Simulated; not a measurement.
# BiEr, PBE +U: a self-consistent calculation at fixed positions

Program: an electronic-structure code (development build), plane waves with its own PAW datasets. The cell is strained, with displaced atoms. It was generated, and needn't be a real material.

## Input

Lengths are in Å, energies in eV and positions fractional. Keys for the starting density, mixing and convergence are left out.

```yaml
crystal:
  lattice:
    - [-0.023335, 3.056128, 2.994787]
    - [3.016072, -0.032182, 3.003634]
    - [2.992634, 3.041537, -0.008744]
  atoms:
    - { symbol: Bi, position: [0.982346, 0.017636, 0.951349] }
    - { symbol: Er, position: [0.39592, 0.527409, 0.541509], spin: 3.0 }
kpoints:
  mp_grid: { grid: [5, 5, 5], shift: [0.5, 0.0, 0.0] }
magnetization:
  spin_polarized: true
scf:
  occupations: { method: methfessel_paxton, width: 0.011 }
hamiltonian:
  pseudopotentials: { kind: paw }
  xc: pbe
  hubbard: { projectors: atomic, sites: [{ species: Er, l: f, u_eff: 2.72 }] }
basis:
  ecutwfc: 420
```

## Result

- Free energy: -24484.1677 eV per cell, -12242.0839 eV per atom (its zero depends on the PAW datasets)
- Energy extrapolated to zero smearing: -24484.1677 eV per cell
- Valence electrons: 37
- k-points at the start of the run: 63
- Spin: collinear
- Total spin moment of the cell: about 2.8 μB

Electrons near each atom are the smooth valence density's integral over a sphere (radii in Å: Bi 1.40, Er 1.40). The spheres may overlap, only waves up to 11 Å⁻¹ are summed, and the values aren't ionic charges. The spin moments are the program's own, from other spheres that don't overlap.

| Atom | Electrons | Spin moment, μB |
|---|---|---|
| Bi 1 | 13.21 | 0.00 |
| Er 2 | 19.99 | 2.80 |

Eigenvalues of the Hubbard occupation matrices (spin up; spin down):

- Er 2 4f: 1.00 1.00 1.00 1.00 1.00 1.00 1.00; 0.01 0.03 0.20 1.00 1.00 1.00 1.00

Long-wave Fourier components of the smooth valence density, as its integral over the cell times exp(-iG·r), in electrons:

| h k l | d, Å | Re | Im |
|---|---|---|---|
| 0 1 0 | 3.521 | -6.34 | 1.68 |
| 1 0 0 | 3.507 | -3.31 | -8.60 |
| 0 0 1 | 3.485 | -6.40 | 6.86 |
| 1 1 1 | 3.472 | -6.56 | -0.67 |
| 1 0 1 | 3.065 | 20.9 | 8.89 |
| 0 1 1 | 3.016 | 20.9 | -4.49 |
| 1 1 0 | 3.003 | 20.7 | 6.65 |
| 1 -1 0 | 2.166 | 12.3 | 9.23 |
| 0 1 -1 | 2.151 | 15.4 | -1.01 |
| 2 1 1 | 2.139 | 11.5 | 10.4 |
| 1 1 2 | 2.133 | 14.8 | 2.34 |
| 1 0 -1 | 2.128 | 11.4 | 7.67 |
| 1 2 1 | 2.128 | 15.5 | 1.46 |
| 1 -1 1 | 1.853 | -4.67 | -3.14 |

This state isn't known to be the ground state. An open f shell has many self-consistent states, and a run often ends in a higher one.
